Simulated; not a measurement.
# Be15, r2SCAN: a self-consistent calculation at fixed positions

Program: an electronic-structure code (development build), plane waves with its own PAW datasets. The cell is a known structure type with other elements put in, at an estimated volume, with no exact symmetry. It was generated, and needn't be a real material.

## Input

Lengths are in Å, energies in eV and positions fractional. Keys for the starting density, mixing and convergence are left out.

```yaml
crystal:
  lattice:
    - [4.23745192, -0.00692985, 0.00402933]
    - [-1.93288576, 7.16562574, 0.00343675]
    - [-0.75920145, -0.15274334, 4.1439654]
  atoms:
    - { symbol: Be, position: [0.734192, 0.365255, 0.180586] }
    - { symbol: Be, position: [0.240516, 0.623418, 0.787648] }
    - { symbol: Be, position: [0.034879, 0.008935, 0.996694] }
    - { symbol: Be, position: [0.916971, 0.118505, 0.47874] }
    - { symbol: Be, position: [0.111624, 0.877015, 0.512906] }
    - { symbol: Be, position: [0.837206, 0.406918, 0.678969] }
    - { symbol: Be, position: [0.138485, 0.584287, 0.298748] }
    - { symbol: Be, position: [0.156066, 0.311313, 0.040948] }
    - { symbol: Be, position: [0.840461, 0.667039, 0.964138] }
    - { symbol: Be, position: [0.526444, 0.131442, 0.828091] }
    - { symbol: Be, position: [0.456863, 0.870356, 0.134137] }
    - { symbol: Be, position: [0.428437, 0.119518, 0.349487] }
    - { symbol: Be, position: [0.581729, 0.866435, 0.675147] }
    - { symbol: Be, position: [0.306706, 0.377605, 0.569726] }
    - { symbol: Be, position: [0.692446, 0.640849, 0.426064] }
kpoints:
  mp_grid: { grid: [5, 3, 4], shift: [0.5, 0.0, 0.0] }
magnetization:
  spin_polarized: false
scf:
  occupations: { method: fermi_dirac }
  lower_state_search: "off"
hamiltonian:
  pseudopotentials: { kind: paw }
  xc: r2scan
basis:
  ecutwfc: 500
```

## Result

- Free energy: -1396.7733 eV per cell, -93.1182 eV per atom (its zero depends on the PAW datasets)
- Energy extrapolated to zero smearing: -1396.7300 eV per cell
- Valence electrons: 30
- k-points at the start of the run: 31
- Spin: not polarised

Electrons near each atom are the smooth valence density's integral over a sphere (radii in Å: Be 1.31). The spheres may overlap, only waves up to 11 Å⁻¹ are summed, and the values aren't ionic charges.

| Atom | Electrons |
|---|---|
| Be 1 | 2.32 |
| Be 2 | 2.40 |
| Be 3 | 2.20 |
| Be 4 | 2.17 |
| Be 5 | 2.25 |
| Be 6 | 2.47 |
| Be 7 | 2.52 |
| Be 8 | 2.20 |
| Be 9 | 2.25 |
| Be 10 | 2.22 |
| Be 11 | 2.16 |
| Be 12 | 2.59 |
| Be 13 | 2.48 |
| Be 14 | 2.31 |
| Be 15 | 2.27 |

Long-wave Fourier components of the smooth valence density, as its integral over the cell times exp(-iG·r), in electrons:

| h k l | d, Å | Re | Im |
|---|---|---|---|
| 0 1 0 | 7.158 | -0.16 | -0.09 |
| 0 0 1 | 4.145 | -0.93 | 0.16 |
| 1 0 0 | 4.021 | 0.48 | -0.35 |
| 1 -1 0 | 3.983 | -1.40 | -0.39 |
| 0 1 -1 | 3.645 | 0.48 | -0.05 |
| 0 2 0 | 3.579 | 0.36 | -0.22 |
| 0 1 1 | 3.531 | -0.21 | -0.05 |
| 1 0 -1 | 3.191 | 0.55 | 0.17 |
| 1 1 0 | 3.167 | -1.25 | -0.31 |
| 1 -1 -1 | 3.134 | 0.48 | -0.07 |
| 1 -2 0 | 3.112 | 0.63 | -0.04 |
| 0 2 -1 | 2.759 | 0.11 | 0.04 |
| 1 1 -1 | 2.736 | 0.05 | -0.25 |
| 1 -1 1 | 2.667 | -0.90 | -0.12 |

This state isn't known to be the ground state.
